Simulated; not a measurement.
# Ag2Se2K2, PBEsol: a self-consistent calculation at fixed positions

Program: an electronic-structure code (development build), plane waves with its own PAW datasets. The cell matches entry 1509424 of the Crystallography Open Database, at 0.977 times its volume per atom.

## Input

Lengths are in Å, energies in eV and positions fractional. Keys for the starting density, mixing and convergence are left out.

```yaml
crystal:
  lattice:
    - [4.484794, 0.0, 0.0]
    - [0.0, 4.484794, 0.0]
    - [0.0, 0.0, 7.530881]
  atoms:
    - { symbol: Ag, position: [0.0, 0.0, 0.0] }
    - { symbol: Ag, position: [0.5, 0.5, 0.0] }
    - { symbol: Se, position: [0.0, 0.5, 0.2158] }
    - { symbol: Se, position: [0.5, 0.0, 0.7842] }
    - { symbol: K, position: [0.0, 0.5, 0.6579] }
    - { symbol: K, position: [0.5, 0.0, 0.3421] }
kpoints:
  mp_grid: { grid: [4, 4, 3], shift: [0.5, 0.5, 0.5] }
magnetization:
  spin_polarized: false
scf:
  occupations: { method: gaussian, width: 0.0165 }
  lower_state_search: "off"
hamiltonian:
  pseudopotentials: { kind: paw }
  xc: pbesol
basis:
  ecutwfc: 420
```

## Result

- Free energy: -28928.8746 eV per cell, -4821.4791 eV per atom (its zero depends on the PAW datasets)
- Energy extrapolated to zero smearing: -28928.8746 eV per cell
- Valence electrons: 88
- k-points at the start of the run: 6
- Spin: not polarised

Electrons near each atom are the smooth valence density's integral over a sphere (radii in Å: Ag 1.40, Se 1.40, K 1.40). The spheres may overlap, only waves up to 11 Å⁻¹ are summed, and the values aren't ionic charges.

| Atom | Electrons |
|---|---|
| Ag 1 | 18.02 |
| Ag 2 | 18.02 |
| Se 3 | 15.02 |
| Se 4 | 15.02 |
| K 5 | 7.85 |
| K 6 | 7.85 |

Long-wave Fourier components of the smooth valence density, as the integral over the cell of the density times exp(-iG·r), in electrons:

| h k l | d, Å | Re | Im |
|---|---|---|---|
| 0 0 1 | 7.531 | 33.1 | 0.00 |
| 0 1 1 | 3.853 | 0.00 | 14.3 |
| 0 1 -1 | 3.853 | 0.00 | -14.3 |
| 1 0 1 | 3.853 | 0.00 | -14.3 |
| 1 0 -1 | 3.853 | 0.00 | 14.3 |
| 0 0 2 | 3.765 | 1.41 | 0.00 |
| 1 1 0 | 3.171 | -6.90 | 0.00 |
| 1 -1 0 | 3.171 | -6.90 | 0.00 |
| 1 1 1 | 2.923 | 25.7 | 0.00 |
| 1 1 -1 | 2.923 | 25.7 | 0.00 |
| 1 -1 1 | 2.923 | 25.7 | 0.00 |
| 1 -1 -1 | 2.923 | 25.7 | 0.00 |
| 0 1 2 | 2.884 | 0.00 | 17.6 |
| 0 1 -2 | 2.884 | 0.00 | -17.6 |

This state isn't known to be the ground state.
